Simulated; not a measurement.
# F8Zn2Sr2, r2SCAN: a self-consistent calculation at fixed positions

Program: an electronic-structure code (development build), plane waves with its own PAW datasets. The cell is strained, with displaced atoms. It was generated, and needn't be a real material.

## Input

Lengths are in Å, energies in eV and positions fractional. Keys for the starting density, mixing and convergence are left out.

```yaml
crystal:
  lattice:
    - [-0.025956, 5.445945, 0.081943]
    - [5.564571, -0.025956, -0.018902]
    - [2.789529, 2.622329, -5.839646]
  atoms:
    - { symbol: F, position: [0.226879, 0.319576, 0.8339] }
    - { symbol: F, position: [0.071, 0.190191, 0.335071] }
    - { symbol: F, position: [0.92877, 0.837114, 0.840733] }
    - { symbol: F, position: [0.602312, 0.474222, 0.331373] }
    - { symbol: F, position: [0.525806, 0.932044, 0.662066] }
    - { symbol: F, position: [0.670678, 0.066965, 0.164377] }
    - { symbol: F, position: [0.817593, 0.416876, 0.659185] }
    - { symbol: F, position: [0.162268, 0.770126, 0.16837] }
    - { symbol: Zn, position: [0.997925, 0.992539, 0.003349] }
    - { symbol: Zn, position: [0.746293, 0.255244, 0.502098] }
    - { symbol: Sr, position: [0.492221, 0.501976, 0.007041] }
    - { symbol: Sr, position: [0.244926, 0.758904, 0.497818] }
kpoints:
  mp_grid: { grid: [4, 4, 3], shift: [0.5, 0.5, 0.0] }
magnetization:
  spin_polarized: false
scf:
  occupations: { method: fermi_dirac, width: 0.0181 }
  lower_state_search: "off"
hamiltonian:
  pseudopotentials: { kind: paw }
  xc: r2scan
basis:
  ecutwfc: 500
```

## Result

- Free energy: -20256.2377 eV per cell, -1688.0198 eV per atom (its zero depends on the PAW datasets)
- Energy extrapolated to zero smearing: -20256.2377 eV per cell
- Valence electrons: 100
- k-points at the start of the run: 24
- Spin: not polarised

Electrons near each atom are the smooth valence density's integral over a sphere (radii in Å: F 0.96, Zn 1.40, Sr 1.40). The spheres may overlap, only waves up to 11 Å⁻¹ are summed, and the values aren't ionic charges.

| Atom | Electrons |
|---|---|
| F 1 | 6.76 |
| F 2 | 6.77 |
| F 3 | 6.78 |
| F 4 | 6.81 |
| F 5 | 6.78 |
| F 6 | 6.76 |
| F 7 | 6.78 |
| F 8 | 6.78 |
| Zn 9 | 12.44 |
| Zn 10 | 12.79 |
| Sr 11 | 7.95 |
| Sr 12 | 7.95 |

Long-wave Fourier components of the smooth valence density, as the integral over the cell of the density times exp(-iG·r), in electrons:

| h k l | d, Å | Re | Im |
|---|---|---|---|
| 0 0 1 | 5.869 | -0.13 | -0.95 |
| 0 1 1 | 5.041 | 7.10 | 8.03 |
| 0 1 0 | 5.015 | 6.81 | -6.79 |
| 1 0 0 | 4.996 | 7.14 | 7.55 |
| 1 0 1 | 4.883 | 6.47 | -7.25 |
| 1 -1 0 | 3.909 | -0.72 | -1.51 |
| 1 1 1 | 3.873 | -0.24 | -0.14 |
| 1 -1 -1 | 3.294 | 29.5 | 0.56 |
| 1 1 0 | 3.258 | 27.1 | 0.34 |
| 1 0 -1 | 3.223 | 9.89 | -10.4 |
| 1 -1 1 | 3.215 | 28.4 | 1.53 |
| 0 1 2 | 3.211 | 9.91 | -8.97 |
| 1 1 2 | 3.208 | 28.3 | -0.26 |
| 0 1 -1 | 3.191 | 10.2 | 10.5 |

This state isn't known to be the ground state.
